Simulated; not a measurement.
# AuCrS2, HSE06: a self-consistent calculation at fixed positions

Program: an electronic-structure code (development build), plane waves with its own PAW datasets. The cell is strained, with displaced atoms. It was generated, and needn't be a real material.

## Input

Lengths are in Å, energies in eV and positions fractional. Keys for the starting density, mixing and convergence are left out.

```yaml
crystal:
  lattice:
    - [1.729202, 2.864604, 0.015944]
    - [-1.763919, 2.884648, 0.065504]
    - [-1.854166, 1.064838, 7.286027]
  atoms:
    - { symbol: Au, position: [0.827343, 0.352101, 0.500633] }
    - { symbol: Cr, position: [0.33573, 0.343646, 0.996718], spin: 3.0 }
    - { symbol: S, position: [0.937588, 0.11341, 0.818464] }
    - { symbol: S, position: [0.729642, 0.542908, 0.181705] }
kpoints:
  mp_grid: { grid: [6, 6, 3], shift: [0, 0, 0] }
magnetization:
  spin_polarized: true
scf:
  occupations: { method: fermi_dirac }
hamiltonian:
  pseudopotentials: { kind: paw }
  xc: hse06
basis:
  ecutwfc: 420
```

## Result

- Free energy: -18336.8173 eV per cell, -4584.2043 eV per atom (its zero depends on the PAW datasets)
- Energy extrapolated to zero smearing: -18336.8173 eV per cell
- Valence electrons: 45
- k-points at the start of the run: 56
- Spin: collinear
- Total spin moment of the cell: about 3.0 μB

Electrons near each atom are the smooth valence density's integral over a sphere (radii in Å: Au 1.40, Cr 1.40, S 1.32). The spheres may overlap, only waves up to 11 Å⁻¹ are summed, and the values aren't ionic charges. The spin moments are the program's own, from other spheres that don't overlap.

| Atom | Electrons | Spin moment, μB |
|---|---|---|
| Au 1 | 17.91 | 0.00 |
| Cr 2 | 13.57 | 2.72 |
| S 3 | 5.64 | -0.06 |
| S 4 | 5.60 | -0.06 |

Long-wave Fourier components of the smooth valence density, as its integral over the cell times exp(-iG·r), in electrons:

| h k l | d, Å | Re | Im |
|---|---|---|---|
| 0 0 1 | 7.243 | -0.16 | 0.33 |
| 0 0 2 | 3.622 | 19.4 | 0.32 |
| 0 1 1 | 2.987 | 3.95 | 5.11 |
| 1 0 0 | 2.938 | 2.65 | 5.70 |
| 1 0 -1 | 2.872 | -10.6 | -18.6 |
| 0 1 0 | 2.863 | -12.2 | -17.4 |
| 1 1 0 | 2.839 | 2.82 | -4.98 |
| 1 1 1 | 2.797 | -9.27 | 18.9 |
| 0 1 2 | 2.669 | -9.04 | -12.4 |
| 1 0 1 | 2.595 | -7.20 | -13.2 |
| 1 1 -1 | 2.512 | -5.87 | 13.5 |
| 1 0 -2 | 2.463 | -1.69 | -1.14 |
| 1 1 2 | 2.428 | -1.44 | 1.27 |
| 0 1 -1 | 2.425 | -0.47 | -1.79 |

This state isn't known to be the ground state. A hybrid can settle in a wrong state on a partly filled d or f shell, so these values are doubtful.
